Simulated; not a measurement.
# Sc6Si10, PBE: a self-consistent calculation at fixed positions

Program: an electronic-structure code (development build), plane waves with its own PAW datasets. The cell is a known structure type with other elements put in, then strained and with its atoms displaced. It was generated, and needn't be a real material.

## Input

Lengths are in Å, energies in eV and positions fractional. Keys for the starting density, mixing and convergence are left out.

```yaml
crystal:
  lattice:
    - [6.681686, -0.211309, 0.081835]
    - [-3.523842, 5.443956, 0.049969]
    - [0.100358, 0.128702, 7.795216]
  atoms:
    - { symbol: Sc, position: [0.362485, 0.011526, 0.009164] }
    - { symbol: Sc, position: [0.625761, 0.66089, 0.517021] }
    - { symbol: Sc, position: [0.022454, 0.351881, 0.995773] }
    - { symbol: Sc, position: [0.302954, 0.010793, 0.495316] }
    - { symbol: Sc, position: [0.661189, 0.656177, 0.997502] }
    - { symbol: Sc, position: [0.026394, 0.357867, 0.492405] }
    - { symbol: Si, position: [0.405131, 0.370587, 0.239183] }
    - { symbol: Si, position: [0.963442, 0.640926, 0.215383] }
    - { symbol: Si, position: [0.650697, 0.03198, 0.22308] }
    - { symbol: Si, position: [0.327621, 0.393756, 0.73533] }
    - { symbol: Si, position: [0.596097, 0.945567, 0.761066] }
    - { symbol: Si, position: [0.05729, 0.653499, 0.741979] }
    - { symbol: Si, position: [0.328115, 0.634211, 0.26004] }
    - { symbol: Si, position: [0.67174, 0.323294, 0.736348] }
    - { symbol: Si, position: [0.979674, 0.976166, 0.231357] }
    - { symbol: Si, position: [0.974729, 0.016309, 0.731705] }
kpoints:
  mp_grid: { grid: [4, 4, 3], shift: [0.0, 0.5, 0.0] }
magnetization:
  spin_polarized: false
scf:
  occupations: { method: gaussian, width: 0.1481 }
  lower_state_search: "off"
hamiltonian:
  pseudopotentials: { kind: paw }
  xc: pbe
basis:
  ecutwfc: 420
```

## Result

- Free energy: -19178.4534 eV per cell, -1198.6533 eV per atom (its zero depends on the PAW datasets)
- Energy extrapolated to zero smearing: -19178.4194 eV per cell
- Valence electrons: 106
- k-points at the start of the run: 24
- Spin: not polarised

Electrons near each atom are the smooth valence density's integral over a sphere (radii in Å: Sc 1.40, Si 1.40). The spheres may overlap, only waves up to 11 Å⁻¹ are summed, and the values aren't ionic charges.

| Atom | Electrons |
|---|---|
| Sc 1 | 9.69 |
| Sc 2 | 9.76 |
| Sc 3 | 9.67 |
| Sc 4 | 9.55 |
| Sc 5 | 9.75 |
| Sc 6 | 9.71 |
| Si 7 | 3.78 |
| Si 8 | 3.60 |
| Si 9 | 3.56 |
| Si 10 | 3.68 |
| Si 11 | 3.64 |
| Si 12 | 3.51 |
| Si 13 | 4.02 |
| Si 14 | 3.74 |
| Si 15 | 3.70 |
| Si 16 | 3.67 |

Long-wave Fourier components of the smooth valence density, as its integral over the cell times exp(-iG·r), in electrons:

| h k l | d, Å | Re | Im |
|---|---|---|---|
| 0 0 1 | 7.790 | 0.84 | 0.24 |
| 1 -1 0 | 5.830 | 2.39 | 3.24 |
| 1 0 0 | 5.491 | -1.53 | -3.86 |
| 0 1 0 | 5.327 | -2.64 | 0.41 |
| 1 -1 1 | 4.677 | -2.67 | -0.86 |
| 1 -1 -1 | 4.658 | -3.08 | -0.95 |
| 1 0 1 | 4.575 | -4.01 | 3.41 |
| 0 1 1 | 4.470 | 2.22 | -0.70 |
| 1 0 -1 | 4.406 | 1.71 | 3.77 |
| 0 1 -1 | 4.328 | -0.98 | 0.85 |
| 0 0 2 | 3.895 | 27.3 | -3.75 |
| 2 -1 0 | 3.334 | -19.0 | 26.9 |
| 1 -1 2 | 3.245 | -1.08 | -1.42 |
| 1 0 2 | 3.239 | -0.41 | -1.74 |

This state isn't known to be the ground state.
